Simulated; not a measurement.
# Rh2P6, a composed functional: a self-consistent calculation at fixed positions

Program: an electronic-structure code (development build), plane waves with its own PAW datasets. The cell is a known structure type with other elements put in, at an estimated volume. It was generated, and needn't be a real material.

## Input

Lengths are in Å, energies in eV and positions fractional. Keys for the starting density, mixing and convergence are left out.

```yaml
crystal:
  lattice:
    - [5.495499, 0.0, 0.0]
    - [-2.747749, 4.759242, 0.0]
    - [-2.747749, 1.586414, 4.747708]
  atoms:
    - { symbol: Rh, position: [0.0, 0.0, 0.0] }
    - { symbol: Rh, position: [0.5, 0.5, 0.5] }
    - { symbol: P, position: [0.1424, 0.6425, 0.2499] }
    - { symbol: P, position: [0.3575, 0.25, 0.2499] }
    - { symbol: P, position: [0.75, 0.8576, 0.2499] }
    - { symbol: P, position: [0.8576, 0.3575, 0.7501] }
    - { symbol: P, position: [0.6425, 0.75, 0.7501] }
    - { symbol: P, position: [0.25, 0.1424, 0.7501] }
kpoints:
  mp_grid: { grid: [4, 4, 4], shift: [0.0, 0.0, 0.0] }
magnetization:
  spin_polarized: false
scf:
  occupations: { method: fermi_dirac, width: 0.0417 }
  lower_state_search: "off"
hamiltonian:
  pseudopotentials: { kind: paw }
  xc: { exchange: { rpbe: 0.28, b88: 0.72 }, correlation: lyp }
basis:
  ecutwfc: 420
```

## Result

- Free energy: -17373.6127 eV per cell, -2171.7016 eV per atom (its zero depends on the PAW datasets)
- Energy extrapolated to zero smearing: -17373.5992 eV per cell
- Valence electrons: 64
- k-points at the start of the run: 14
- Spin: not polarised

Electrons near each atom are the smooth valence density's integral over a sphere (radii in Å: Rh 1.40, P 1.39). The spheres may overlap, only waves up to 11 Å⁻¹ are summed, and the values aren't ionic charges.

| Atom | Electrons |
|---|---|
| Rh 1 | 18.26 |
| Rh 2 | 18.26 |
| P 3 | 5.31 |
| P 4 | 5.31 |
| P 5 | 5.31 |
| P 6 | 5.31 |
| P 7 | 5.31 |
| P 8 | 5.31 |

Long-wave Fourier components of the smooth valence density, as the integral over the cell of the density times exp(-iG·r), in electrons:

| h k l | d, Å | Re | Im |
|---|---|---|---|
| 0 1 1 | 3.957 | 28.6 | 0.00 |
| 1 0 -1 | 3.957 | 28.6 | 0.00 |
| 1 -1 0 | 3.957 | 28.6 | 0.00 |
| 0 1 -1 | 2.851 | 18.8 | 0.00 |
| 1 0 1 | 2.851 | 18.8 | 0.00 |
| 1 -1 -2 | 2.851 | 18.8 | 0.00 |
| 1 1 0 | 2.748 | 16.1 | 0.00 |
| 1 -2 -1 | 2.748 | 16.1 | 0.00 |
| 2 -1 -1 | 2.748 | 16.1 | 0.00 |
| 1 1 1 | 2.378 | 3.97 | 0.00 |
| 1 1 -1 | 2.378 | -3.97 | 0.00 |
| 1 -2 0 | 2.378 | 3.97 | 0.00 |
| 1 -2 -2 | 2.378 | -3.97 | 0.00 |
| 2 -1 0 | 2.378 | -3.97 | 0.00 |

This state isn't known to be the ground state.
